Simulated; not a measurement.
# Sr4Pd8, r2SCAN: a self-consistent calculation at fixed positions

Program: an electronic-structure code (development build), plane waves with its own PAW datasets. The cell is a slab in vacuum. It was generated, and needn't be a real material.

## Input

Lengths are in Å, energies in eV and positions fractional. Keys for the starting density, mixing and convergence are left out.

```yaml
crystal:
  lattice:
    - [5.539199, 0.0, 0.0]
    - [0.07083, 5.493946, 0.0]
    - [0.0, 0.0, 24.0322008]
  atoms:
    - { symbol: Sr, position: [0.078429, 0.056206, 0.35369212] }
    - { symbol: Sr, position: [0.589595, 0.611317, 0.51844463] }
    - { symbol: Sr, position: [0.570461, 0.09536, 0.4361249] }
    - { symbol: Sr, position: [0.131669, 0.648241, 0.60855839] }
    - { symbol: Pd, position: [0.844405, 0.586883, 0.39285523] }
    - { symbol: Pd, position: [0.381424, 0.119444, 0.55939708] }
    - { symbol: Pd, position: [0.109023, 0.860597, 0.4789704] }
    - { symbol: Pd, position: [0.633395, 0.390969, 0.64588796] }
    - { symbol: Pd, position: [0.324293, 0.582528, 0.39329981] }
    - { symbol: Pd, position: [0.868265, 0.096822, 0.56113797] }
    - { symbol: Pd, position: [0.073738, 0.371695, 0.47463689] }
    - { symbol: Pd, position: [0.654162, 0.873172, 0.64630788] }
kpoints:
  mp_grid: { grid: [3, 4, 1], shift: [0.5, 0.5, 0.0] }
magnetization:
  spin_polarized: false
scf:
  occupations: { method: cold, width: 0.0837 }
  lower_state_search: "off"
hamiltonian:
  pseudopotentials: { kind: paw }
  xc: r2scan
efield:
  axis: 3
  dipole_correction: true
  amplitude: -0.286
basis:
  ecutwfc: 500
```

## Result

- Free energy: -70109.2332 eV per cell, -5842.4361 eV per atom (its zero depends on the PAW datasets)
- Energy extrapolated to zero smearing: -70109.2383 eV per cell
- Valence electrons: 184
- k-points at the start of the run: 6
- Spin: not polarised

Electrons near each atom are the smooth valence density's integral over a sphere (radii in Å: Sr 1.40, Pd 1.40). The spheres may overlap, only waves up to 11 Å⁻¹ are summed, and the values aren't ionic charges.

| Atom | Electrons |
|---|---|
| Sr 1 | 8.02 |
| Sr 2 | 8.10 |
| Sr 3 | 8.10 |
| Sr 4 | 8.03 |
| Pd 5 | 17.28 |
| Pd 6 | 17.27 |
| Pd 7 | 17.34 |
| Pd 8 | 17.18 |
| Pd 9 | 17.28 |
| Pd 10 | 17.29 |
| Pd 11 | 17.34 |
| Pd 12 | 17.22 |

Long-wave Fourier components of the smooth valence density, as its integral over the cell times exp(-iG·r), in electrons:

| h k l | d, Å | Re | Im |
|---|---|---|---|
| 0 0 1 | 24.032 | -151 | 9.97 |
| 0 0 2 | 12.016 | 72.8 | -9.21 |
| 0 0 3 | 8.011 | 1.70 | -2.18 |
| 0 0 4 | 6.008 | -35.4 | 13.1 |
| 1 0 0 | 5.539 | 5.90 | 5.94 |
| 0 1 0 | 5.494 | -1.94 | 2.40 |
| 1 0 1 | 5.397 | -31.4 | -19.2 |
| 1 0 -1 | 5.397 | 11.6 | 21.8 |
| 0 1 1 | 5.356 | 7.45 | 14.4 |
| 0 1 -1 | 5.356 | -8.76 | -13.9 |
| 1 0 2 | 5.030 | 44.5 | 9.39 |
| 1 0 -2 | 5.030 | -8.37 | -42.3 |
| 0 1 2 | 4.997 | -7.65 | -32.3 |
| 0 1 -2 | 4.997 | 22.2 | 19.3 |

This state isn't known to be the ground state.
